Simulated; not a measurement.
# F6CdPt, r2SCAN: a self-consistent calculation at fixed positions

Program: an electronic-structure code (development build), plane waves with its own PAW datasets. The cell matches entry 1536607 of the Crystallography Open Database, at 1.012 times its volume per atom.

## Input

Lengths are in Å, energies in eV and positions fractional. Keys for the starting density, mixing and convergence are left out.

```yaml
crystal:
  lattice:
    - [5.13932, 0.0, 0.0]
    - [-2.56966, 4.450784, 0.0]
    - [-2.56966, 1.483595, 4.894635]
  atoms:
    - { symbol: F, position: [0.248, 0.085, 0.787] }
    - { symbol: F, position: [0.915, 0.376, 0.787] }
    - { symbol: F, position: [0.624, 0.752, 0.787] }
    - { symbol: F, position: [0.752, 0.915, 0.213] }
    - { symbol: F, position: [0.085, 0.624, 0.213] }
    - { symbol: F, position: [0.376, 0.248, 0.213] }
    - { symbol: Cd, position: [0.5, 0.5, 0.5] }
    - { symbol: Pt, position: [0.0, 0.0, 0.0] }
kpoints:
  mp_grid: { grid: [4, 4, 4], shift: [0.0, 0.0, 0.5] }
magnetization:
  spin_polarized: false
scf:
  occupations: { method: fermi_dirac, width: 0.0119 }
  lower_state_search: "off"
hamiltonian:
  pseudopotentials: { kind: paw }
  xc: r2scan
basis:
  ecutwfc: 500
```

## Result

- Free energy: -25661.2938 eV per cell, -3207.6617 eV per atom (its zero depends on the PAW datasets)
- Energy extrapolated to zero smearing: -25661.2938 eV per cell
- Valence electrons: 80
- k-points at the start of the run: 12
- Spin: not polarised

Electrons near each atom are the smooth valence density's integral over a sphere (radii in Å: F 0.96, Cd 1.40, Pt 1.40). The spheres may overlap, only waves up to 11 Å⁻¹ are summed, and the values aren't ionic charges.

| Atom | Electrons |
|---|---|
| F 1 | 6.76 |
| F 2 | 6.76 |
| F 3 | 6.76 |
| F 4 | 6.76 |
| F 5 | 6.76 |
| F 6 | 6.76 |
| Cd 7 | 18.56 |
| Pt 8 | 17.77 |

Long-wave Fourier components of the smooth valence density, as its integral over the cell times exp(-iG·r), in electrons:

| h k l | d, Å | Re | Im |
|---|---|---|---|
| 0 0 1 | 4.895 | 6.50 | 0.00 |
| 1 0 0 | 4.259 | -0.55 | 0.00 |
| 1 -1 -1 | 4.259 | -0.55 | 0.00 |
| 0 1 0 | 4.259 | -0.55 | 0.00 |
| 1 0 -1 | 3.806 | 30.6 | 0.00 |
| 1 -1 0 | 3.806 | 30.6 | 0.00 |
| 0 1 1 | 3.806 | 30.6 | 0.00 |
| 0 1 -1 | 2.832 | 21.1 | 0.00 |
| 1 0 1 | 2.832 | 21.1 | 0.00 |
| 1 -1 -2 | 2.832 | 21.1 | 0.00 |
| 2 -1 -1 | 2.570 | 6.64 | 0.00 |
| 1 1 0 | 2.570 | 6.64 | 0.00 |
| 1 -2 -1 | 2.570 | 6.64 | 0.00 |
| 1 0 -2 | 2.451 | -3.53 | 0.00 |

This state isn't known to be the ground state.
